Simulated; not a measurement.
# In3Rh3Dy3, PBEsol: a self-consistent calculation at fixed positions

Program: an electronic-structure code (development build), plane waves with its own PAW datasets. The cell is strained, with displaced atoms. It was generated, and needn't be a real material.

## Input

Lengths are in Å, energies in eV and positions fractional. Keys for the starting density, mixing and convergence are left out.

```yaml
crystal:
  lattice:
    - [7.214203, -0.017081, 0.044188]
    - [-3.621894, 6.284488, -0.049674]
    - [0.022957, -0.016546, 3.780994]
  atoms:
    - { symbol: In, position: [0.248753, 0.003613, 0.006079] }
    - { symbol: In, position: [0.755228, 0.74769, 0.005353] }
    - { symbol: In, position: [0.996949, 0.240034, 0.010541] }
    - { symbol: Rh, position: [0.00209, 0.998915, 0.51229] }
    - { symbol: Rh, position: [0.334835, 0.666587, 0.991957] }
    - { symbol: Rh, position: [0.671901, 0.336531, 0.003708] }
    - { symbol: Dy, position: [0.581407, 0.993444, 0.517841] }
    - { symbol: Dy, position: [0.41599, 0.406919, 0.516564] }
    - { symbol: Dy, position: [0.001936, 0.584484, 0.494428] }
kpoints:
  mp_grid: { grid: [3, 3, 5], shift: [0.0, 0.5, 0.5] }
magnetization:
  spin_polarized: false
scf:
  occupations: { method: gaussian, width: 0.2299 }
  lower_state_search: "off"
hamiltonian:
  pseudopotentials: { kind: paw }
  xc: pbesol
basis:
  ecutwfc: 420
```

## Result

- Free energy: -67077.0242 eV per cell, -7453.0027 eV per atom (its zero depends on the PAW datasets)
- Energy extrapolated to zero smearing: -67076.0240 eV per cell
- Valence electrons: 150
- k-points at the start of the run: 23
- Spin: not polarised

Electrons near each atom are the smooth valence density's integral over a sphere (radii in Å: In 1.40, Rh 1.40, Dy 1.40). The spheres may overlap, only waves up to 11 Å⁻¹ are summed, and the values aren't ionic charges.

| Atom | Electrons |
|---|---|
| In 1 | 11.82 |
| In 2 | 11.81 |
| In 3 | 11.80 |
| Rh 4 | 16.65 |
| Rh 5 | 16.38 |
| Rh 6 | 16.41 |
| Dy 7 | 18.06 |
| Dy 8 | 18.06 |
| Dy 9 | 18.06 |

Long-wave Fourier components of the smooth valence density, as its integral over the cell times exp(-iG·r), in electrons:

| h k l | d, Å | Re | Im |
|---|---|---|---|
| 0 1 0 | 6.276 | -0.77 | -0.06 |
| 1 -1 0 | 6.267 | -0.69 | -1.16 |
| 1 0 0 | 6.242 | -0.96 | -0.14 |
| 0 0 1 | 3.781 | -4.02 | 2.73 |
| 1 -2 0 | 3.627 | 12.0 | 12.0 |
| 1 1 0 | 3.612 | 10.1 | 8.45 |
| 2 -1 0 | 3.607 | 10.8 | -9.92 |
| 1 -1 1 | 3.259 | -6.10 | 1.32 |
| 0 1 -1 | 3.251 | -5.26 | -1.24 |
| 1 0 1 | 3.243 | -3.89 | -1.89 |
| 0 1 1 | 3.226 | -5.36 | 1.04 |
| 1 0 -1 | 3.225 | -5.24 | 3.70 |
| 1 -1 -1 | 3.216 | -3.17 | -0.60 |
| 0 2 0 | 3.138 | 17.1 | 0.49 |

This state isn't known to be the ground state.
